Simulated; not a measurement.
# Lu3Mn3Si3, LDA with spin-orbit coupling: a self-consistent calculation at fixed positions

Program: an electronic-structure code (development build), plane waves with its own PAW datasets. The cell is a known structure type with other elements put in, then strained and with its atoms displaced. It was generated, and needn't be a real material.

## Input

Lengths are in Å, energies in eV and positions fractional. Keys for the starting density, mixing and convergence are left out.

```yaml
crystal:
  lattice:
    - [6.59285, -0.000989, 0.029754]
    - [-3.297281, 5.902355, 0.021817]
    - [0.016477, 0.023464, 3.826853]
  atoms:
    - { symbol: Lu, position: [0.583583, 0.978373, 0.549057] }
    - { symbol: Lu, position: [0.388636, 0.388062, 0.504464] }
    - { symbol: Lu, position: [0.971747, 0.587247, 0.573437] }
    - { symbol: Mn, position: [0.223894, 0.003687, 0.951683] }
    - { symbol: Mn, position: [0.739624, 0.732045, 0.011104] }
    - { symbol: Mn, position: [0.020068, 0.27649, 0.998459] }
    - { symbol: Si, position: [0.308173, 0.637222, 0.015658] }
    - { symbol: Si, position: [0.661789, 0.341003, 0.977649] }
    - { symbol: Si, position: [0.996881, 0.000173, 0.549532] }
kpoints:
  mp_grid: { grid: [3, 3, 5], shift: [0.0, 0.0, 0.5] }
magnetization:
  noncollinear: true
  spin_orbit: true
scf:
  occupations: { method: fermi_dirac }
hamiltonian:
  pseudopotentials: { kind: paw_fr }
  xc: lda
basis:
  ecutwfc: 420
```

## Result

- Free energy: -56880.5762 eV per cell, -6320.0640 eV per atom (its zero depends on the PAW datasets)
- Energy extrapolated to zero smearing: -56880.3636 eV per cell
- Valence electrons: 132
- k-points at the start of the run: 23
- Spin: spinor wavefunctions, with every site's spin moment under 0.01 μB

Electrons near each atom are the smooth valence density's integral over a sphere (radii in Å: Lu 1.40, Mn 1.40, Si 1.40). The spheres may overlap, only waves up to 11 Å⁻¹ are summed, and the values aren't ionic charges.

| Atom | Electrons |
|---|---|
| Lu 1 | 23.05 |
| Lu 2 | 23.21 |
| Lu 3 | 23.26 |
| Mn 4 | 14.71 |
| Mn 5 | 14.64 |
| Mn 6 | 14.72 |
| Si 7 | 3.69 |
| Si 8 | 3.70 |
| Si 9 | 3.85 |

Long-wave Fourier components of the smooth valence density, as the integral over the cell of the density times exp(-iG·r), in electrons:

| h k l | d, Å | Re | Im |
|---|---|---|---|
| 0 1 0 | 5.902 | -4.82 | -0.25 |
| 1 -1 0 | 5.757 | 3.78 | -1.64 |
| 1 0 0 | 5.755 | 0.70 | -1.00 |
| 0 0 1 | 3.826 | -18.4 | 18.8 |
| 1 -2 0 | 3.379 | -27.4 | 18.3 |
| 1 1 0 | 3.378 | -39.4 | 8.50 |
| 2 -1 0 | 3.296 | -23.8 | -24.2 |
| 0 1 1 | 3.229 | 11.5 | 2.58 |
| 1 0 1 | 3.207 | 21.9 | 3.08 |
| 0 1 -1 | 3.193 | 18.2 | -1.31 |
| 1 -1 1 | 3.189 | 22.7 | -9.12 |
| 1 -1 -1 | 3.184 | 12.0 | 9.83 |
| 1 0 -1 | 3.166 | 22.0 | -4.60 |
| 0 2 0 | 2.951 | 18.0 | 6.78 |

A later search on this cell and these settings reached a lower state, so the state above isn't the ground state.
